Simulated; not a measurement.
# ThSe2, PBE: a self-consistent calculation at fixed positions

Program: an electronic-structure code (development build), plane waves with its own PAW datasets. The cell is a known structure type with other elements put in, then strained and with its atoms displaced. It was generated, and needn't be a real material.

## Input

Lengths are in Å, energies in eV and positions fractional. Keys for the starting density, mixing and convergence are left out.

```yaml
crystal:
  lattice:
    - [0.009377, 3.223814, 3.38966]
    - [3.292137, -0.060177, 3.459214]
    - [3.220213, 3.221444, 0.011746]
  atoms:
    - { symbol: Th, position: [0.019443, 0.972007, 0.024301] }
    - { symbol: Se, position: [0.255185, 0.238885, 0.278954] }
    - { symbol: Se, position: [0.741428, 0.71669, 0.798712] }
kpoints:
  mp_grid: { grid: [5, 5, 5], shift: [0.0, 0.5, 0.0] }
magnetization:
  spin_polarized: false
scf:
  occupations: { method: fermi_dirac }
  lower_state_search: "off"
hamiltonian:
  pseudopotentials: { kind: paw }
  xc: pbe
basis:
  ecutwfc: 420
```

## Result

- Free energy: -24176.3025 eV per cell, -8058.7675 eV per atom (its zero depends on the PAW datasets)
- Energy extrapolated to zero smearing: -24176.3025 eV per cell
- Valence electrons: 44
- k-points at the start of the run: 63
- Spin: not polarised

Electrons near each atom are the smooth valence density's integral over a sphere (radii in Å: Th 1.40, Se 1.40). The spheres may overlap, only waves up to 11 Å⁻¹ are summed, and the values aren't ionic charges.

| Atom | Electrons |
|---|---|
| Th 1 | 8.68 |
| Se 2 | 15.33 |
| Se 3 | 15.34 |

Long-wave Fourier components of the smooth valence density, as the integral over the cell of the density times exp(-iG·r), in electrons:

| h k l | d, Å | Re | Im |
|---|---|---|---|
| 0 1 0 | 3.893 | 4.08 | 0.79 |
| 1 1 1 | 3.799 | 6.96 | -0.68 |
| 1 0 0 | 3.789 | 4.56 | -0.71 |
| 0 0 1 | 3.782 | 7.12 | -1.23 |
| 1 1 0 | 3.417 | -18.4 | -3.29 |
| 1 0 1 | 3.252 | -18.1 | 4.11 |
| 0 1 1 | 3.250 | -18.4 | 2.53 |
| 1 2 1 | 2.384 | 20.4 | 1.00 |
| 0 1 -1 | 2.376 | 18.9 | 7.51 |
| 2 1 1 | 2.336 | 19.9 | -1.94 |
| 1 0 -1 | 2.327 | 19.3 | 4.57 |
| 1 -1 0 | 2.321 | 19.7 | -2.89 |
| 1 1 2 | 2.277 | 18.5 | -6.33 |
| 1 2 0 | 2.069 | 4.00 | 1.09 |

This state isn't known to be the ground state.
